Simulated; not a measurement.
# Zn2Yb4Se8, PBEsol: a self-consistent calculation at fixed positions

Program: an electronic-structure code (development build), plane waves with its own PAW datasets. The cell is a known structure type with other elements put in, then strained and with its atoms displaced. It was generated, and needn't be a real material.

## Input

Lengths are in Å, energies in eV and positions fractional. Keys for the starting density, mixing and convergence are left out.

```yaml
crystal:
  lattice:
    - [-0.008965, 5.596375, 5.65494]
    - [5.508086, -0.062931, 5.708906]
    - [5.563762, 5.706018, -0.118607]
  atoms:
    - { symbol: Zn, position: [0.99786, 0.999582, 0.989054] }
    - { symbol: Zn, position: [0.249205, 0.234373, 0.250375] }
    - { symbol: Yb, position: [0.635083, 0.626364, 0.613051] }
    - { symbol: Yb, position: [0.125051, 0.610548, 0.62869] }
    - { symbol: Yb, position: [0.62679, 0.628228, 0.11598] }
    - { symbol: Yb, position: [0.627975, 0.119006, 0.622057] }
    - { symbol: Se, position: [0.369707, 0.384475, 0.374958] }
    - { symbol: Se, position: [0.370486, 0.870182, 0.87921] }
    - { symbol: Se, position: [0.371118, 0.369049, 0.876504] }
    - { symbol: Se, position: [0.875397, 0.381093, 0.873952] }
    - { symbol: Se, position: [0.858817, 0.384786, 0.373133] }
    - { symbol: Se, position: [0.879548, 0.874603, 0.873841] }
    - { symbol: Se, position: [0.384224, 0.861724, 0.378404] }
    - { symbol: Se, position: [0.871901, 0.868524, 0.375586] }
kpoints:
  mp_grid: { grid: [3, 3, 3], shift: [0.0, 0.5, 0.5] }
magnetization:
  spin_polarized: false
scf:
  occupations: { method: fermi_dirac }
  lower_state_search: "off"
hamiltonian:
  pseudopotentials: { kind: paw }
  xc: pbesol
basis:
  ecutwfc: 420
```

## Result

- Free energy: -104678.7140 eV per cell, -7477.0510 eV per atom (its zero depends on the PAW datasets)
- Energy extrapolated to zero smearing: -104678.3685 eV per cell
- Valence electrons: 248
- k-points at the start of the run: 14
- Spin: not polarised

Electrons near each atom are the smooth valence density's integral over a sphere (radii in Å: Zn 1.40, Yb 1.40, Se 1.40). The spheres may overlap, only waves up to 11 Å⁻¹ are summed, and the values aren't ionic charges.

| Atom | Electrons |
|---|---|
| Zn 1 | 11.32 |
| Zn 2 | 11.19 |
| Yb 3 | 22.06 |
| Yb 4 | 22.06 |
| Yb 5 | 22.04 |
| Yb 6 | 22.00 |
| Se 7 | 15.07 |
| Se 8 | 15.06 |
| Se 9 | 15.02 |
| Se 10 | 15.10 |
| Se 11 | 15.10 |
| Se 12 | 15.09 |
| Se 13 | 15.08 |
| Se 14 | 15.06 |

Long-wave Fourier components of the smooth valence density, as its integral over the cell times exp(-iG·r), in electrons:

| h k l | d, Å | Re | Im |
|---|---|---|---|
| 0 0 1 | 6.635 | -19.9 | 20.2 |
| 0 1 0 | 6.548 | -21.9 | 22.3 |
| 1 0 0 | 6.469 | -18.8 | 21.8 |
| 1 1 1 | 6.456 | -19.4 | -21.3 |
| 1 1 0 | 5.739 | -4.24 | -0.96 |
| 1 0 1 | 5.681 | 2.73 | 0.86 |
| 0 1 1 | 5.540 | 3.60 | -0.19 |
| 0 1 -1 | 4.099 | 18.9 | -0.99 |
| 1 0 -1 | 4.008 | 18.8 | -6.13 |
| 1 1 2 | 3.982 | 18.8 | 0.85 |
| 2 1 1 | 3.978 | 18.9 | 1.01 |
| 1 2 1 | 3.964 | 18.4 | 8.63 |
| 1 -1 0 | 3.950 | 19.1 | 0.76 |
| 1 1 -1 | 3.489 | 36.9 | -32.0 |

This state isn't known to be the ground state.
